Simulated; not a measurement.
# Bi2Hf2S2, r2SCAN: a self-consistent calculation at fixed positions

Program: an electronic-structure code (development build), plane waves with its own PAW datasets. The cell is a known structure type with other elements put in, at an estimated volume. It was generated, and needn't be a real material.

## Input

Lengths are in Å, energies in eV and positions fractional. Keys for the starting density, mixing and convergence are left out.

```yaml
crystal:
  lattice:
    - [3.882159, 0.0, 0.0]
    - [0.0, 3.882159, 0.0]
    - [0.0, 0.0, 8.538598]
  atoms:
    - { symbol: Bi, position: [0.0, 0.0, 0.0] }
    - { symbol: Bi, position: [0.5, 0.5, 0.0] }
    - { symbol: Hf, position: [0.0, 0.5, 0.275] }
    - { symbol: Hf, position: [0.5, 0.0, 0.725] }
    - { symbol: S, position: [0.0, 0.5, 0.617] }
    - { symbol: S, position: [0.5, 0.0, 0.383] }
kpoints:
  mp_grid: { grid: [5, 5, 2], shift: [0.5, 0.5, 0.5] }
magnetization:
  spin_polarized: false
scf:
  occupations: { method: fermi_dirac }
  lower_state_search: "off"
hamiltonian:
  pseudopotentials: { kind: paw }
  xc: r2scan
total_charge: -2
basis:
  ecutwfc: 500
```

## Result

- Free energy: -58067.2302 eV per cell, -9677.8717 eV per atom (its zero depends on the PAW datasets)
- Energy extrapolated to zero smearing: -58067.1174 eV per cell
- Valence electrons: 96
- k-points at the start of the run: 6
- Spin: not polarised

Electrons near each atom are the smooth valence density's integral over a sphere (radii in Å: Bi 1.40, Hf 1.40, S 1.32). The spheres may overlap, only waves up to 11 Å⁻¹ are summed, and the values aren't ionic charges.

| Atom | Electrons |
|---|---|
| Bi 1 | 13.55 |
| Bi 2 | 13.55 |
| Hf 3 | 24.09 |
| Hf 4 | 24.09 |
| S 5 | 5.45 |
| S 6 | 5.45 |

Long-wave Fourier components of the smooth valence density, as its integral over the cell times exp(-iG·r), in electrons:

| h k l | d, Å | Re | Im |
|---|---|---|---|
| 0 0 1 | 8.539 | 11.6 | 0.00 |
| 0 0 2 | 4.269 | -17.6 | 0.00 |
| 0 1 1 | 3.534 | 0.00 | 33.4 |
| 0 1 -1 | 3.534 | 0.00 | -33.4 |
| 1 0 1 | 3.534 | 0.00 | -33.4 |
| 1 0 -1 | 3.534 | 0.00 | 33.4 |
| 0 1 2 | 2.872 | 0.00 | -5.34 |
| 0 1 -2 | 2.872 | 0.00 | 5.34 |
| 1 0 2 | 2.872 | 0.00 | 5.34 |
| 1 0 -2 | 2.872 | 0.00 | -5.34 |
| 0 0 3 | 2.846 | 32.8 | 0.00 |
| 1 1 0 | 2.745 | -22.8 | 0.00 |
| 1 -1 0 | 2.745 | -22.8 | 0.00 |
| 1 1 1 | 2.613 | 21.4 | 0.00 |

This state isn't known to be the ground state.
